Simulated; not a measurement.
# GaO5, a composed functional: a self-consistent calculation at fixed positions

Program: an electronic-structure code (development build), plane waves with its own PAW datasets. The system is an isolated atom, molecule or cluster in a periodic box.

## Input

Lengths are in Å, energies in eV and positions fractional. Keys for the starting density, mixing and convergence are left out.

```yaml
crystal:
  lattice:
    - [11.104522, 0.0, 0.0]
    - [0.0, 11.043475, 0.0]
    - [0.0, 0.0, 11.548159]
  atoms:
    - { symbol: Ga, position: [0.50198039, 0.503412517, 0.502227341] }
    - { symbol: O, position: [0.520906291, 0.424734605, 0.385172835] }
    - { symbol: O, position: [0.58615641, 0.456012616, 0.614827165] }
    - { symbol: O, position: [0.411331619, 0.597224888, 0.511777635] }
    - { symbol: O, position: [0.400560866, 0.402775112, 0.547912945] }
    - { symbol: O, position: [0.599439134, 0.5804641, 0.462583733] }
kpoints:
  mp_grid: { grid: [1, 1, 1], shift: [0.0, 0.0, 0.0] }
magnetization:
  spin_polarized: false
scf:
  occupations: { method: fermi_dirac, width: 0.0227 }
  lower_state_search: "off"
hamiltonian:
  pseudopotentials: { kind: paw }
  xc: { exchange: { b88: 0.51, rpw86: 0.49 }, correlation: pbe }
basis:
  ecutwfc: 420
```

## Result

- Free energy: -6629.1572 eV per cell, -1104.8595 eV per atom (its zero depends on the PAW datasets)
- Energy extrapolated to zero smearing: -6629.1289 eV per cell
- Valence electrons: 43
- k-points at the start of the run: 1
- Spin: not polarised

Electrons near each atom are the smooth valence density's integral over a sphere (radii in Å: Ga 1.40, O 0.95). The spheres may overlap, only waves up to 11 Å⁻¹ are summed, and the values aren't ionic charges.

| Atom | Electrons |
|---|---|
| Ga 1 | 18.50 |
| O 2 | 5.46 |
| O 3 | 5.39 |
| O 4 | 5.72 |
| O 5 | 5.38 |
| O 6 | 5.68 |

Long-wave Fourier components of the smooth valence density, as its integral over the cell times exp(-iG·r), in electrons:

| h k l | d, Å | Re | Im |
|---|---|---|---|
| 0 0 1 | 11.548 | -38.4 | 0.98 |
| 1 0 0 | 11.104 | -37.7 | 0.85 |
| 0 1 0 | 11.043 | -38.0 | -1.18 |
| 1 0 1 | 8.004 | 34.3 | -0.26 |
| 1 0 -1 | 8.004 | 33.2 | 0.34 |
| 0 1 1 | 7.981 | 34.7 | -0.98 |
| 0 1 -1 | 7.981 | 33.3 | 1.04 |
| 1 1 0 | 7.830 | 32.9 | -0.07 |
| 1 -1 0 | 7.830 | 34.1 | -2.67 |
| 1 1 1 | 6.481 | -29.8 | 0.92 |
| 1 1 -1 | 6.481 | -28.8 | -0.38 |
| 1 -1 1 | 6.481 | -30.7 | 0.93 |
| 1 -1 -1 | 6.481 | -30.8 | 0.61 |
| 0 0 2 | 5.774 | 27.5 | -1.73 |

This state isn't known to be the ground state.
